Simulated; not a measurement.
# Na2C4Ag2N4, PBEsol: a self-consistent calculation at fixed positions

Program: an electronic-structure code (development build), plane waves with its own PAW datasets. The cell matches entry 2020359 of the Crystallography Open Database, at 0.979 times its volume per atom.

## Input

Lengths are in Å, energies in eV and positions fractional. Keys for the starting density, mixing and convergence are left out.

```yaml
crystal:
  lattice:
    - [0.0, 3.683583, 0.0]
    - [3.262602, -1.841791, 0.0]
    - [0.616072, 0.0, -17.211465]
  atoms:
    - { symbol: Na, position: [0.9611, 0.0, 0.25] }
    - { symbol: Na, position: [0.0389, 0.0, 0.75] }
    - { symbol: C, position: [0.8008, 0.3862, 0.8911] }
    - { symbol: C, position: [0.4146, 0.6138, 0.6089] }
    - { symbol: C, position: [0.1992, 0.6138, 0.1089] }
    - { symbol: C, position: [0.5854, 0.3862, 0.3911] }
    - { symbol: Ag, position: [0.5, 0.5, 0.5] }
    - { symbol: Ag, position: [0.0, 0.5, 0.0] }
    - { symbol: "N", position: [0.693, 0.3216, 0.8282] }
    - { symbol: "N", position: [0.3714, 0.6784, 0.6718] }
    - { symbol: "N", position: [0.307, 0.6784, 0.1718] }
    - { symbol: "N", position: [0.6286, 0.3216, 0.3282] }
kpoints:
  mp_grid: { grid: [6, 6, 1], shift: [0.0, 0.0, 0.5] }
magnetization:
  spin_polarized: false
scf:
  occupations: { method: fermi_dirac }
  lower_state_search: "off"
hamiltonian:
  pseudopotentials: { kind: paw }
  xc: pbesol
basis:
  ecutwfc: 420
```

## Result

- Free energy: -20495.4218 eV per cell, -1707.9518 eV per atom (its zero depends on the PAW datasets)
- Energy extrapolated to zero smearing: -20495.4218 eV per cell
- Valence electrons: 92
- k-points at the start of the run: 13
- Spin: not polarised

Electrons near each atom are the smooth valence density's integral over a sphere (radii in Å: Na 1.40, C 1.06, Ag 1.40, N 1.02). The spheres may overlap, only waves up to 11 Å⁻¹ are summed, and the values aren't ionic charges.

| Atom | Electrons |
|---|---|
| Na 1 | 8.27 |
| Na 2 | 8.27 |
| C 3 | 4.70 |
| C 4 | 4.70 |
| C 5 | 4.70 |
| C 6 | 4.70 |
| Ag 7 | 18.30 |
| Ag 8 | 18.30 |
| N 9 | 5.36 |
| N 10 | 5.36 |
| N 11 | 5.36 |
| N 12 | 5.36 |

Long-wave Fourier components of the smooth valence density, as its integral over the cell times exp(-iG·r), in electrons:

| h k l | d, Å | Re | Im |
|---|---|---|---|
| 0 0 2 | 8.606 | 11.2 | 0.00 |
| 0 0 4 | 4.303 | 28.3 | 0.00 |
| 0 1 0 | 3.260 | -26.6 | 0.00 |
| 1 0 0 | 3.207 | 3.12 | 0.00 |
| 1 -1 0 | 3.207 | 3.12 | 0.00 |
| 1 0 1 | 3.163 | 32.3 | 0.00 |
| 1 -1 -1 | 3.163 | -32.3 | 0.00 |
| 1 0 -1 | 3.143 | 30.8 | 0.00 |
| 1 -1 1 | 3.143 | -30.8 | 0.00 |
| 0 1 2 | 3.086 | -20.9 | 0.00 |
| 1 0 2 | 3.023 | -25.3 | 0.00 |
| 1 -1 -2 | 3.023 | -25.3 | 0.00 |
| 0 1 -2 | 3.014 | -52.7 | 0.00 |
| 1 0 -2 | 2.988 | 6.31 | 0.00 |

This state isn't known to be the ground state.
